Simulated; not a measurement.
# Si2Er2Al, PBE: a self-consistent calculation at fixed positions

Program: an electronic-structure code (development build), plane waves with its own PAW datasets. The cell is strained, with displaced atoms. It was generated, and needn't be a real material.

## Input

Lengths are in Å, energies in eV and positions fractional. Keys for the starting density, mixing and convergence are left out.

```yaml
crystal:
  lattice:
    - [-0.018836, -0.037399, 3.827997]
    - [4.338067, -2.842065, 1.920635]
    - [4.375166, 2.869302, -1.960687]
  atoms:
    - { symbol: Si, position: [0.796623, 0.705449, 0.297187] }
    - { symbol: Si, position: [0.20157, 0.297476, 0.708094] }
    - { symbol: Er, position: [0.477332, 0.718026, 0.71357] }
    - { symbol: Er, position: [0.49251, 0.291083, 0.287248] }
    - { symbol: Al, position: [0.981582, 0.994919, 0.994984] }
kpoints:
  mp_grid: { grid: [6, 4, 4], shift: [0.5, 0.0, 0.0] }
magnetization:
  spin_polarized: true
scf:
  occupations: { method: fermi_dirac, width: 0.0322 }
hamiltonian:
  pseudopotentials: { kind: paw }
  xc: pbe
basis:
  ecutwfc: 420
```

## Result

- Free energy: -25986.3173 eV per cell, -5197.2635 eV per atom (its zero depends on the PAW datasets)
- Energy extrapolated to zero smearing: -25986.3024 eV per cell
- Valence electrons: 55
- k-points at the start of the run: 48
- Spin: collinear
- Total spin moment of the cell: about 5.3 μB

Electrons near each atom are the smooth valence density's integral over a sphere (radii in Å: Si 1.40, Er 1.40, Al 1.40). The spheres may overlap, only waves up to 11 Å⁻¹ are summed, and the values aren't ionic charges. The spin moments are the program's own, from other spheres that don't overlap.

| Atom | Electrons | Spin moment, μB |
|---|---|---|
| Si 1 | 3.62 | 0.00 |
| Si 2 | 3.62 | 0.00 |
| Er 3 | 20.03 | 2.67 |
| Er 4 | 20.02 | 2.66 |
| Al 5 | 2.28 | -0.01 |

Long-wave Fourier components of the smooth valence density, as its integral over the cell times exp(-iG·r), in electrons:

| h k l | d, Å | Re | Im |
|---|---|---|---|
| 0 0 1 | 4.768 | -8.11 | 0.10 |
| 0 1 0 | 4.741 | -8.07 | 0.31 |
| 0 1 1 | 4.356 | -25.6 | 0.96 |
| 1 0 -1 | 3.516 | 3.42 | 0.58 |
| 1 1 0 | 3.492 | 6.33 | 0.74 |
| 1 1 -1 | 3.201 | -28.6 | -1.97 |
| 1 0 0 | 3.145 | -28.2 | -2.73 |
| 0 1 -1 | 2.837 | 26.6 | -0.74 |
| 1 0 -2 | 2.594 | 24.2 | 2.39 |
| 0 1 2 | 2.592 | 16.4 | -0.52 |
| 0 2 1 | 2.579 | 16.2 | -0.95 |
| 1 2 0 | 2.566 | 23.0 | 0.87 |
| 1 -1 -1 | 2.555 | 23.9 | 2.97 |
| 1 1 1 | 2.545 | 22.8 | 1.44 |

This state isn't known to be the ground state. An open f shell has many self-consistent states, and a run often ends in a higher one.
